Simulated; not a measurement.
# LuO2C, PBEsol: a self-consistent calculation at fixed positions

Program: an electronic-structure code (development build), plane waves with its own PAW datasets. The system is an isolated atom, molecule or cluster in a periodic box.

## Input

Lengths are in Å, energies in eV and positions fractional. Keys for the starting density, mixing and convergence are left out.

```yaml
crystal:
  lattice:
    - [17.490098, 0.0, 0.0]
    - [0.0, 12.222308, 0.0]
    - [0.0, 0.0, 13.689112]
  atoms:
    - { symbol: Lu, position: [0.459005341, 0.493101541, 0.518617935] }
    - { symbol: O, position: [0.335896206, 0.48066677, 0.570837218] }
    - { symbol: C, position: [0.602129305, 0.512698792, 0.456507807] }
    - { symbol: O, position: [0.664103794, 0.51933323, 0.429162782] }
kpoints:
  mp_grid: { grid: [1, 1, 1], shift: [0.0, 0.0, 0.0] }
magnetization:
  spin_polarized: false
scf:
  occupations: { method: fermi_dirac }
  lower_state_search: "off"
hamiltonian:
  pseudopotentials: { kind: paw }
  xc: pbesol
basis:
  ecutwfc: 420
```

## Result

- Free energy: -15972.9703 eV per cell, -3993.2426 eV per atom (its zero depends on the PAW datasets)
- Energy extrapolated to zero smearing: -15972.8634 eV per cell
- Valence electrons: 41
- k-points at the start of the run: 1
- Spin: not polarised

Electrons near each atom are the smooth valence density's integral over a sphere (radii in Å: Lu 1.40, O 0.95, C 1.06). The spheres may overlap, only waves up to 11 Å⁻¹ are summed, and the values aren't ionic charges.

| Atom | Electrons |
|---|---|
| Lu 1 | 22.70 |
| O 2 | 5.34 |
| C 3 | 4.70 |
| O 4 | 5.94 |

Long-wave Fourier components of the smooth valence density, as its integral over the cell times exp(-iG·r), in electrons:

| h k l | d, Å | Re | Im |
|---|---|---|---|
| 1 0 0 | 17.490 | -32.8 | -4.33 |
| 0 0 1 | 13.689 | -38.6 | 2.00 |
| 0 1 0 | 12.222 | -39.8 | -0.80 |
| 1 0 1 | 10.780 | 37.0 | 2.25 |
| 1 0 -1 | 10.780 | 25.3 | 6.20 |
| 1 1 0 | 10.018 | 30.1 | 4.98 |
| 1 -1 0 | 10.018 | 33.5 | 3.42 |
| 0 1 1 | 9.117 | 38.3 | -1.17 |
| 0 1 -1 | 9.117 | 36.6 | 2.72 |
| 2 0 0 | 8.745 | 15.4 | 8.36 |
| 1 1 1 | 8.085 | -35.0 | -2.96 |
| 1 1 -1 | 8.085 | -22.6 | -6.80 |
| 1 -1 1 | 8.085 | -37.0 | -1.42 |
| 1 -1 -1 | 8.085 | -26.7 | -5.28 |

This state isn't known to be the ground state.
